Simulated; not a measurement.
# Mg2CaBi2, r2SCAN: a self-consistent calculation at fixed positions

Program: an electronic-structure code (development build), plane waves with its own PAW datasets. The cell is a crystal's, with a point defect. It was generated, and needn't be a real material.

## Input

Lengths are in Å, energies in eV and positions fractional. Keys for the starting density, mixing and convergence are left out.

```yaml
crystal:
  lattice:
    - [4.781118, -0.064584, 0.075015]
    - [-2.446491, 4.098641, 0.043387]
    - [0.121508, 0.151302, 7.801579]
  atoms:
    - { symbol: Mg, position: [0.992707, 0.995955, 0.000384] }
    - { symbol: Ca, position: [0.34385, 0.664129, 0.625186] }
    - { symbol: Mg, position: [0.650605, 0.329942, 0.368306] }
    - { symbol: Bi, position: [0.329013, 0.647376, 0.256808] }
    - { symbol: Bi, position: [0.653244, 0.351126, 0.759562] }
kpoints:
  mp_grid: { grid: [5, 5, 3], shift: [0.0, 0.5, 0.0] }
magnetization:
  spin_polarized: false
scf:
  occupations: { method: fermi_dirac }
  lower_state_search: "off"
hamiltonian:
  pseudopotentials: { kind: paw }
  xc: r2scan
basis:
  ecutwfc: 500
```

## Result

- Free energy: -30498.3773 eV per cell, -6099.6755 eV per atom (its zero depends on the PAW datasets)
- Energy extrapolated to zero smearing: -30498.3768 eV per cell
- Valence electrons: 60
- k-points at the start of the run: 38
- Spin: not polarised

Electrons near each atom are the smooth valence density's integral over a sphere (radii in Å: Mg 1.40, Ca 1.40, Bi 1.40). The spheres may overlap, only waves up to 11 Å⁻¹ are summed, and the values aren't ionic charges.

| Atom | Electrons |
|---|---|
| Mg 1 | 8.54 |
| Ca 2 | 8.59 |
| Mg 3 | 8.89 |
| Bi 4 | 13.08 |
| Bi 5 | 13.11 |

Long-wave Fourier components of the smooth valence density, as the integral over the cell of the density times exp(-iG·r), in electrons:

| h k l | d, Å | Re | Im |
|---|---|---|---|
| 0 0 1 | 7.794 | -3.09 | -0.51 |
| 1 -1 0 | 4.170 | -6.35 | -1.09 |
| 1 0 0 | 4.069 | -11.6 | 0.43 |
| 0 1 0 | 4.063 | -12.0 | -0.88 |
| 0 0 2 | 3.897 | -13.1 | 3.16 |
| 1 -1 1 | 3.689 | 20.5 | 1.16 |
| 1 0 1 | 3.679 | 5.00 | 0.63 |
| 1 -1 -1 | 3.666 | 3.06 | -1.60 |
| 0 1 1 | 3.663 | 18.9 | 0.43 |
| 0 1 -1 | 3.545 | 5.87 | -0.39 |
| 1 0 -1 | 3.539 | 20.5 | 0.86 |
| 1 0 2 | 2.883 | 4.79 | -1.56 |
| 0 1 2 | 2.870 | 26.9 | -0.74 |
| 1 -1 2 | 2.858 | 23.8 | -0.29 |

This state isn't known to be the ground state.
